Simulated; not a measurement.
# Pd4Lu4Pb2, r2SCAN: a self-consistent calculation at fixed positions

Program: an electronic-structure code (development build), plane waves with its own PAW datasets. The cell is strained, with displaced atoms. It was generated, and needn't be a real material.

## Input

Lengths are in Å, energies in eV and positions fractional. Keys for the starting density, mixing and convergence are left out.

```yaml
crystal:
  lattice:
    - [7.570857, 0.038712, -0.04658]
    - [0.038712, 7.812262, 0.103051]
    - [-0.021555, 0.047686, 3.572626]
  atoms:
    - { symbol: Pd, position: [0.365118, 0.86714, 0.999941] }
    - { symbol: Pd, position: [0.121432, 0.363258, 0.993178] }
    - { symbol: Pd, position: [0.611954, 0.142469, 0.03392] }
    - { symbol: Pd, position: [0.884992, 0.632589, 0.009188] }
    - { symbol: Lu, position: [0.201771, 0.652037, 0.556212] }
    - { symbol: Lu, position: [0.318639, 0.146318, 0.536626] }
    - { symbol: Lu, position: [0.823979, 0.33057, 0.418412] }
    - { symbol: Lu, position: [0.661402, 0.832852, 0.520524] }
    - { symbol: Pb, position: [0.997108, 0.983049, 0.021279] }
    - { symbol: Pb, position: [0.490217, 0.505107, 0.988764] }
kpoints:
  mp_grid: { grid: [3, 3, 5], shift: [0.0, 0.0, 0.0] }
magnetization:
  spin_polarized: false
scf:
  occupations: { method: fermi_dirac }
  lower_state_search: "off"
hamiltonian:
  pseudopotentials: { kind: paw }
  xc: r2scan
basis:
  ecutwfc: 500
```

## Result

- Free energy: -110767.0685 eV per cell, -11076.7068 eV per atom (its zero depends on the PAW datasets)
- Energy extrapolated to zero smearing: -110766.9542 eV per cell
- Valence electrons: 200
- k-points at the start of the run: 23
- Spin: not polarised

Electrons near each atom are the smooth valence density's integral over a sphere (radii in Å: Pd 1.40, Lu 1.40, Pb 1.40). The spheres may overlap, only waves up to 11 Å⁻¹ are summed, and the values aren't ionic charges.

| Atom | Electrons |
|---|---|
| Pd 1 | 17.57 |
| Pd 2 | 17.46 |
| Pd 3 | 17.47 |
| Pd 4 | 17.41 |
| Lu 5 | 22.99 |
| Lu 6 | 22.92 |
| Lu 7 | 22.92 |
| Lu 8 | 22.86 |
| Pb 9 | 12.14 |
| Pb 10 | 12.21 |

Long-wave Fourier components of the smooth valence density, as its integral over the cell times exp(-iG·r), in electrons:

| h k l | d, Å | Re | Im |
|---|---|---|---|
| 0 1 0 | 7.810 | 0.39 | 1.13 |
| 1 0 0 | 7.570 | -3.82 | -5.55 |
| 1 1 0 | 5.464 | -24.0 | -4.17 |
| 1 -1 0 | 5.408 | -30.0 | 2.59 |
| 0 2 0 | 3.905 | -20.9 | -2.31 |
| 2 0 0 | 3.785 | -27.2 | 3.29 |
| 0 0 1 | 3.571 | -0.83 | 0.46 |
| 1 2 0 | 3.485 | -24.2 | -3.20 |
| 1 -2 0 | 3.456 | 26.7 | -11.0 |
| 2 1 0 | 3.420 | 9.89 | -2.29 |
| 2 -1 0 | 3.392 | -6.76 | 0.04 |
| 0 1 1 | 3.281 | -15.4 | 0.12 |
| 1 0 -1 | 3.246 | -12.7 | 5.55 |
| 0 1 -1 | 3.216 | 9.78 | -2.14 |

This state isn't known to be the ground state.
